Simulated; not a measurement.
# Co2Cr3, PBE: a self-consistent calculation at fixed positions

Program: an electronic-structure code (development build), plane waves with its own PAW datasets. The cell is a crystal's, with a point defect. It was generated, and needn't be a real material.

## Input

Lengths are in Å, energies in eV and positions fractional. Keys for the starting density, mixing and convergence are left out.

```yaml
crystal:
  lattice:
    - [-0.031814, 4.123197, 4.10645]
    - [4.107455, -0.0216, 4.096235]
    - [4.11558, 4.121108, -0.029725]
  atoms:
    - { symbol: Co, position: [0.007391, 0.985223, 0.010475] }
    - { symbol: Co, position: [0.212771, 0.260063, 0.240117] }
    - { symbol: Cr, position: [0.61924, 0.65187, 0.652496] }
    - { symbol: Cr, position: [0.084066, 0.665134, 0.643995] }
    - { symbol: Cr, position: [0.593233, 0.146202, 0.662999] }
kpoints:
  mp_grid: { grid: [4, 4, 4], shift: [0.0, 0.0, 0.0] }
magnetization:
  spin_polarized: false
scf:
  occupations: { method: fermi_dirac }
  lower_state_search: "off"
hamiltonian:
  pseudopotentials: { kind: paw }
  xc: pbe
basis:
  ecutwfc: 420
```

## Result

- Free energy: -20369.2645 eV per cell, -4073.8529 eV per atom (its zero depends on the PAW datasets)
- Energy extrapolated to zero smearing: -20368.9072 eV per cell
- Valence electrons: 76
- k-points at the start of the run: 36
- Spin: not polarised

Electrons near each atom are the smooth valence density's integral over a sphere (radii in Å: Co 1.39, Cr 1.40). The spheres may overlap, only waves up to 11 Å⁻¹ are summed, and the values aren't ionic charges.

| Atom | Electrons |
|---|---|
| Co 1 | 15.75 |
| Co 2 | 15.75 |
| Cr 3 | 12.66 |
| Cr 4 | 12.69 |
| Cr 5 | 12.67 |

Long-wave Fourier components of the smooth valence density, as its integral over the cell times exp(-iG·r), in electrons:

| h k l | d, Å | Re | Im |
|---|---|---|---|
| 1 0 0 | 4.781 | 10.2 | -6.62 |
| 0 0 1 | 4.777 | -4.14 | 12.8 |
| 0 1 0 | 4.765 | 8.30 | -3.14 |
| 1 1 1 | 4.732 | 3.10 | 5.58 |
| 1 0 1 | 4.133 | -2.98 | -16.8 |
| 0 1 1 | 4.127 | -3.71 | -9.94 |
| 1 1 0 | 4.116 | -2.11 | 9.28 |
| 1 -1 0 | 2.929 | 16.6 | -3.67 |
| 1 0 -1 | 2.929 | 33.2 | 4.66 |
| 0 1 -1 | 2.923 | 33.5 | -1.80 |
| 1 1 2 | 2.912 | 33.1 | 1.06 |
| 2 1 1 | 2.909 | 14.8 | 6.09 |
| 1 2 1 | 2.900 | 16.3 | 6.60 |
| 1 -1 -1 | 2.498 | 8.33 | 18.6 |

This state isn't known to be the ground state.
